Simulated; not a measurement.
# OAlGeCH6I, BLYP: a self-consistent calculation at fixed positions

Program: an electronic-structure code (development build), plane waves with its own PAW datasets. The system is an isolated atom, molecule or cluster in a periodic box.

## Input

Lengths are in Å, energies in eV and positions fractional. Keys for the starting density, mixing and convergence are left out.

```yaml
crystal:
  lattice:
    - [14.170975, 0.0, 0.0]
    - [0.0, 13.440647, 0.0]
    - [0.0, 0.0, 11.445451]
  atoms:
    - { symbol: O, position: [0.693142226, 0.591138065, 0.497055675], spin: 0.54 }
    - { symbol: Al, position: [0.586443819, 0.511868351, 0.518602015], spin: 0.21 }
    - { symbol: Ge, position: [0.430225865, 0.582707546, 0.508501333], spin: -1.56 }
    - { symbol: C, position: [0.601763495, 0.367506553, 0.547644674], spin: -0.26 }
    - { symbol: H, position: [0.668936469, 0.658143522, 0.481072888] }
    - { symbol: H, position: [0.422893497, 0.670516987, 0.592614201] }
    - { symbol: H, position: [0.413562987, 0.621327996, 0.385256766] }
    - { symbol: I, position: [0.306857774, 0.451624606, 0.559519946], spin: -2.6 }
    - { symbol: H, position: [0.670721412, 0.352787411, 0.565526228] }
    - { symbol: H, position: [0.580715607, 0.329483013, 0.466066728] }
    - { symbol: H, position: [0.556812019, 0.344603973, 0.614743234] }
kpoints:
  mp_grid: { grid: [1, 1, 1], shift: [0.0, 0.0, 0.0] }
magnetization:
  spin_polarized: true
scf:
  occupations: { method: fermi_dirac, width: 0.0341 }
  lower_state_search: "off"
hamiltonian:
  pseudopotentials: { kind: paw }
  xc: blyp
basis:
  ecutwfc: 420
total_charge: -1
```

## Result

- Free energy: -13295.9348 eV per cell, -1208.7213 eV per atom (its zero depends on the PAW datasets)
- Valence electrons: 51
- Spin: collinear
- Total spin moment of the cell: about -0.9 μB

Electrons near each atom are the smooth valence density's integral over a sphere (radii in Å: O 0.95, Al 1.40, Ge 1.40, C 1.06, H 0.66, I 1.40). The spheres may overlap, only waves up to 11 Å⁻¹ are summed, and the values aren't ionic charges. The spin moments are the program's own, from other spheres that don't overlap.

| Atom | Electrons | Spin moment, μB |
|---|---|---|
| O 1 | 5.79 | -0.01 |
| Al 2 | 2.51 | -0.01 |
| Ge 3 | 13.41 | -0.02 |
| C 4 | 4.57 | 0.00 |
| H 5 | 1.02 | 0.00 |
| H 6 | 0.70 | -0.01 |
| H 7 | 0.70 | 0.00 |
| I 8 | 15.14 | -0.07 |
| H 9 | 0.97 | 0.00 |
| H 10 | 0.85 | 0.00 |
| H 11 | 0.93 | 0.00 |

Long-wave Fourier components of the smooth valence density, as its integral over the cell times exp(-iG·r), in electrons:

| h k l | d, Å | Re | Im |
|---|---|---|---|
| 1 0 0 | 14.171 | -30.5 | -10.5 |
| 0 1 0 | 13.441 | -41.7 | 2.46 |
| 0 0 1 | 11.445 | -46.6 | 8.70 |
| 1 1 0 | 9.752 | 22.4 | 7.82 |
| 1 -1 0 | 9.752 | 26.1 | 14.4 |
| 1 0 1 | 8.904 | 32.7 | 4.87 |
| 1 0 -1 | 8.904 | 23.3 | 13.3 |
| 0 1 1 | 8.714 | 41.4 | -10.1 |
| 0 1 -1 | 8.714 | 35.3 | 4.57 |
| 1 1 1 | 7.423 | -26.7 | -3.61 |
| 1 1 -1 | 7.423 | -14.7 | -9.26 |
| 1 -1 1 | 7.423 | -27.3 | -9.21 |
| 1 -1 -1 | 7.423 | -21.1 | -16.9 |
| 2 0 0 | 7.085 | -4.69 | 9.52 |

This state isn't known to be the ground state.
